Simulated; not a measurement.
# GeMg2, a composed functional: a self-consistent calculation at fixed positions

Program: an electronic-structure code (development build), plane waves with its own PAW datasets. The cell matches entry 9009014 of the Crystallography Open Database, at 1.021 times its volume per atom.

## Input

Lengths are in Å, energies in eV and positions fractional. Keys for the starting density, mixing and convergence are left out.

```yaml
crystal:
  lattice:
    - [0.0, 3.210851, 3.210851]
    - [3.210851, 0.0, 3.210851]
    - [3.210851, 3.210851, 0.0]
  atoms:
    - { symbol: Ge, position: [0.0, 0.0, 0.0] }
    - { symbol: Mg, position: [0.25, 0.25, 0.25] }
    - { symbol: Mg, position: [0.75, 0.75, 0.75] }
kpoints:
  mp_grid: { grid: [5, 5, 5], shift: [0.0, 0.0, 0.0] }
magnetization:
  spin_polarized: false
scf:
  occupations: { method: fermi_dirac, width: 0.0929 }
  lower_state_search: "off"
hamiltonian:
  pseudopotentials: { kind: paw }
  xc: { exchange: { slater: 0.32, rpbe: 0.68 }, correlation: pbe }
basis:
  ecutwfc: 420
```

## Result

- Free energy: -8092.1424 eV per cell, -2697.3808 eV per atom (its zero depends on the PAW datasets)
- Energy extrapolated to zero smearing: -8092.1380 eV per cell
- Valence electrons: 34
- k-points at the start of the run: 10
- Spin: not polarised

Electrons near each atom are the smooth valence density's integral over a sphere (radii in Å: Ge 1.40, Mg 1.40). The spheres may overlap, only waves up to 11 Å⁻¹ are summed, and the values aren't ionic charges.

| Atom | Electrons |
|---|---|
| Ge 1 | 13.03 |
| Mg 2 | 8.91 |
| Mg 3 | 8.91 |

Long-wave Fourier components of the smooth valence density, as its integral over the cell times exp(-iG·r), in electrons:

| h k l | d, Å | Re | Im |
|---|---|---|---|
| 0 0 1 | 3.708 | 10.9 | 0.00 |
| 0 1 0 | 3.708 | 10.9 | 0.00 |
| 1 0 0 | 3.708 | 10.9 | 0.00 |
| 1 1 1 | 3.708 | 10.9 | 0.00 |
| 0 1 1 | 3.211 | -4.42 | 0.00 |
| 1 0 1 | 3.211 | -4.42 | 0.00 |
| 1 1 0 | 3.211 | -4.42 | 0.00 |
| 1 2 1 | 2.270 | 20.3 | 0.00 |
| 2 1 1 | 2.270 | 20.3 | 0.00 |
| 0 1 -1 | 2.270 | 20.3 | 0.00 |
| 1 0 -1 | 2.270 | 20.3 | 0.00 |
| 1 1 2 | 2.270 | 20.3 | 0.00 |
| 1 -1 0 | 2.270 | 20.3 | 0.00 |
| 0 1 2 | 1.936 | 6.98 | 0.00 |

This state isn't known to be the ground state.
